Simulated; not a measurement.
# Bi2TbNi2, r2SCAN +U: a self-consistent calculation at fixed positions

Program: an electronic-structure code (development build), plane waves with its own PAW datasets. The cell is a known structure type with other elements put in, at an estimated volume. It was generated, and needn't be a real material.

## Input

Lengths are in Å, energies in eV and positions fractional. Keys for the starting density, mixing and convergence are left out.

```yaml
crystal:
  lattice:
    - [0.0, 4.561151, 0.0]
    - [4.561151, 0.0, 0.0]
    - [2.280575, 2.280575, -5.216127]
  atoms:
    - { symbol: Bi, position: [0.375, 0.375, 0.25] }
    - { symbol: Bi, position: [0.625, 0.625, 0.75] }
    - { symbol: Tb, position: [0.0, 0.0, 0.0] }
    - { symbol: Ni, position: [0.75, 0.25, 0.5] }
    - { symbol: Ni, position: [0.25, 0.75, 0.5] }
kpoints:
  mp_grid: { grid: [4, 4, 4], shift: [0.0, 0.0, 0.0] }
magnetization:
  spin_polarized: false
scf:
  occupations: { method: fermi_dirac }
hamiltonian:
  pseudopotentials: { kind: paw }
  xc: r2scan
  hubbard:
    projectors: all-electron-ortho-atomic
    sites:
      - { species: Ni, l: d, u_eff: 6.24 }
      - { species: Tb, l: f, u_eff: 6.27 }
basis:
  ecutwfc: 500
```

## Result

- Free energy: -46458.5272 eV per cell, -9291.7054 eV per atom (its zero depends on the PAW datasets)
- Energy extrapolated to zero smearing: -46458.4818 eV per cell
- Valence electrons: 85
- k-points at the start of the run: 36 (the crystal's symmetry wasn't imposed)
- Spin: not polarised

Electrons near each atom are the smooth valence density's integral over a sphere (radii in Å: Bi 1.40, Tb 1.40, Ni 1.38). The spheres may overlap, only waves up to 11 Å⁻¹ are summed, and the values aren't ionic charges.

| Atom | Electrons |
|---|---|
| Bi 1 | 13.11 |
| Bi 2 | 13.11 |
| Tb 3 | 16.49 |
| Ni 4 | 17.72 |
| Ni 5 | 17.72 |

Eigenvalues of the Hubbard occupation matrices (for one spin):

- Tb 3 4f: 0.01 0.01 0.07 1.00 1.00 1.00 1.00
- Ni 4 3d: 0.90 0.91 0.91 0.94 0.96
- Ni 5 3d: 0.90 0.91 0.91 0.94 0.96

Long-wave Fourier components of the smooth valence density, as its integral over the cell times exp(-iG·r), in electrons:

| h k l | d, Å | Re | Im |
|---|---|---|---|
| 0 0 1 | 5.216 | -17.4 | 0.00 |
| 0 1 0 | 4.179 | -0.77 | 0.00 |
| 1 0 0 | 4.179 | -0.77 | 0.00 |
| 0 1 1 | 4.179 | -0.77 | 0.00 |
| 1 0 1 | 4.179 | -0.77 | 0.00 |
| 1 -1 0 | 3.225 | 0.51 | 0.00 |
| 1 1 1 | 3.225 | 0.51 | 0.00 |
| 0 1 -1 | 2.765 | 20.9 | 0.00 |
| 1 0 -1 | 2.765 | 20.9 | 0.00 |
| 0 1 2 | 2.765 | 20.9 | 0.00 |
| 1 0 2 | 2.765 | 20.9 | 0.00 |
| 1 1 0 | 2.743 | 37.0 | 0.00 |
| 1 -1 1 | 2.743 | 37.0 | 0.00 |
| 1 -1 -1 | 2.743 | 37.0 | 0.00 |

This state isn't known to be the ground state.
